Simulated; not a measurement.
# Ba2Y2Ag2Te6, r2SCAN: a self-consistent calculation at fixed positions

Program: an electronic-structure code (development build), plane waves with its own PAW datasets. The cell matches entry 1509226 of the Crystallography Open Database, at 0.987 times its volume per atom.

## Input

Lengths are in Å, energies in eV and positions fractional. Keys for the starting density, mixing and convergence are left out.

```yaml
crystal:
  lattice:
    - [4.457877, 0.0, 0.0]
    - [2.228939, -7.395777, 0.0]
    - [0.0, 0.0, -11.286824]
  atoms:
    - { symbol: Ba, position: [0.75483, 0.49034, 0.75] }
    - { symbol: Ba, position: [0.24517, 0.50966, 0.25] }
    - { symbol: "Y", position: [0.0, 0.0, 0.0] }
    - { symbol: "Y", position: [0.0, 0.0, 0.5] }
    - { symbol: Ag, position: [0.46833, 0.06334, 0.75] }
    - { symbol: Ag, position: [0.53167, 0.93666, 0.25] }
    - { symbol: Te, position: [0.36053, 0.27894, 0.94967] }
    - { symbol: Te, position: [0.63947, 0.72106, 0.44967] }
    - { symbol: Te, position: [0.63947, 0.72106, 0.05033] }
    - { symbol: Te, position: [0.36053, 0.27894, 0.55033] }
    - { symbol: Te, position: [0.07954, 0.84092, 0.75] }
    - { symbol: Te, position: [0.92046, 0.15908, 0.25] }
kpoints:
  mp_grid: { grid: [4, 3, 2], shift: [0.5, 0.0, 0.0] }
magnetization:
  spin_polarized: false
scf:
  occupations: { method: fermi_dirac, width: 0.0309 }
  lower_state_search: "off"
hamiltonian:
  pseudopotentials: { kind: paw }
  xc: r2scan
basis:
  ecutwfc: 500
```

## Result

- Free energy: -76843.0285 eV per cell, -6403.5857 eV per atom (its zero depends on the PAW datasets)
- Energy extrapolated to zero smearing: -76843.0285 eV per cell
- Valence electrons: 176
- k-points at the start of the run: 12
- Spin: not polarised

Electrons near each atom are the smooth valence density's integral over a sphere (radii in Å: Ba 1.40, Y 1.40, Ag 1.40, Te 1.40). The spheres may overlap, only waves up to 11 Å⁻¹ are summed, and the values aren't ionic charges.

| Atom | Electrons |
|---|---|
| Ba 1 | 7.34 |
| Ba 2 | 7.34 |
| Y 3 | 8.75 |
| Y 4 | 8.75 |
| Ag 5 | 18.14 |
| Ag 6 | 18.14 |
| Te 7 | 14.25 |
| Te 8 | 14.25 |
| Te 9 | 14.25 |
| Te 10 | 14.25 |
| Te 11 | 14.30 |
| Te 12 | 14.30 |

Long-wave Fourier components of the smooth valence density, as its integral over the cell times exp(-iG·r), in electrons:

| h k l | d, Å | Re | Im |
|---|---|---|---|
| 0 1 0 | 7.396 | 40.4 | 0.00 |
| 0 1 1 | 6.186 | 7.75 | 0.00 |
| 0 1 -1 | 6.186 | -7.75 | 0.00 |
| 0 0 2 | 5.643 | -13.8 | 0.00 |
| 0 1 2 | 4.487 | -23.1 | 0.00 |
| 0 1 -2 | 4.487 | -23.1 | 0.00 |
| 1 0 0 | 4.268 | -25.2 | 0.00 |
| 1 1 0 | 4.268 | -25.2 | 0.00 |
| 1 0 1 | 3.992 | 18.0 | 0.00 |
| 1 0 -1 | 3.992 | -18.0 | 0.00 |
| 1 1 1 | 3.992 | -18.0 | 0.00 |
| 1 1 -1 | 3.992 | 18.0 | 0.00 |
| 0 2 0 | 3.698 | -8.66 | 0.00 |
| 0 2 1 | 3.514 | -5.37 | 0.00 |

This state isn't known to be the ground state.
